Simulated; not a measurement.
# Mn2Li4O6, PBE +U: a self-consistent calculation at fixed positions

Program: an electronic-structure code (development build), plane waves with its own PAW datasets. The cell matches entry 1514066 of the Crystallography Open Database, at 0.998 times its volume per atom.

## Input

Lengths are in Å, energies in eV and positions fractional. Keys for the starting density, mixing and convergence are left out.

```yaml
crystal:
  lattice:
    - [2.4569947, 4.25099162, 0.0]
    - [2.4569947, -4.25099162, 0.0]
    - [1.66182714, 0.0, -4.72533961]
  atoms:
    - { symbol: Mn, position: [0.1661, 0.8339, 0.0] }
    - { symbol: Mn, position: [0.8339, 0.1661, 0.0] }
    - { symbol: Li, position: [0.5, 0.5, 0.0] }
    - { symbol: Li, position: [0.0, 0.0, 0.5] }
    - { symbol: Li, position: [0.6617, 0.3383, 0.5] }
    - { symbol: Li, position: [0.3383, 0.6617, 0.5] }
    - { symbol: O, position: [0.219, 0.219, 0.774] }
    - { symbol: O, position: [0.781, 0.781, 0.226] }
    - { symbol: O, position: [0.5771, 0.9295, 0.7769] }
    - { symbol: O, position: [0.0705, 0.4229, 0.2231] }
    - { symbol: O, position: [0.4229, 0.0705, 0.2231] }
    - { symbol: O, position: [0.9295, 0.5771, 0.7769] }
kpoints:
  mp_grid: { grid: [5, 5, 4], shift: [0.0, 0.0, 0.0] }
magnetization:
  spin_polarized: true
scf:
  occupations: { method: gaussian, width: 0.2485 }
hamiltonian:
  pseudopotentials: { kind: paw }
  xc: pbe
  hubbard:
    projectors: all-electron-ortho-atomic
    sites: [{ species: Mn, l: d, u_eff: 2.7 }]
basis:
  ecutwfc: 420
```

## Result

- Free energy: -12026.5241 eV per cell, -1002.2103 eV per atom (its zero depends on the PAW datasets)
- Energy extrapolated to zero smearing: -12026.5241 eV per cell
- Valence electrons: 78
- k-points at the start of the run: 33
- Spin: collinear
- Total spin moment of the cell: about 6.0 μB

Electrons near each atom are the smooth valence density's integral over a sphere (radii in Å: Mn 1.40, Li 1.40, O 0.95). The spheres may overlap, only waves up to 11 Å⁻¹ are summed, and the values aren't ionic charges. The spin moments are the program's own, from other spheres that don't overlap.

| Atom | Electrons | Spin moment, μB |
|---|---|---|
| Mn 1 | 15.85 | 2.58 |
| Mn 2 | 15.85 | 2.58 |
| Li 3 | 3.87 | 0.01 |
| Li 4 | 3.53 | 0.00 |
| Li 5 | 3.45 | 0.00 |
| Li 6 | 3.45 | 0.00 |
| O 7 | 5.76 | 0.01 |
| O 8 | 5.76 | 0.01 |
| O 9 | 5.74 | 0.00 |
| O 10 | 5.74 | 0.00 |
| O 11 | 5.74 | 0.00 |
| O 12 | 5.74 | 0.00 |

Long-wave Fourier components of the smooth valence density, as its integral over the cell times exp(-iG·r), in electrons:

| h k l | d, Å | Re | Im |
|---|---|---|---|
| 0 0 1 | 4.725 | 25.5 | 0.00 |
| 1 -1 0 | 4.251 | -11.5 | 0.00 |
| 0 1 0 | 4.070 | 11.7 | 0.00 |
| 1 0 0 | 4.070 | 11.7 | 0.00 |
| 0 1 1 | 3.655 | 10.5 | 0.00 |
| 1 0 1 | 3.655 | 10.5 | 0.00 |
| 1 -1 1 | 3.160 | -9.05 | 0.00 |
| 1 -1 -1 | 3.160 | -9.05 | 0.00 |
| 0 1 -1 | 2.717 | 7.39 | 0.00 |
| 1 0 -1 | 2.717 | 7.39 | 0.00 |
| 1 1 1 | 2.423 | 12.9 | 0.00 |
| 1 -2 0 | 2.418 | -13.1 | 0.00 |
| 2 -1 0 | 2.418 | -13.1 | 0.00 |
| 0 1 2 | 2.364 | 5.39 | 0.00 |

This state isn't known to be the ground state.
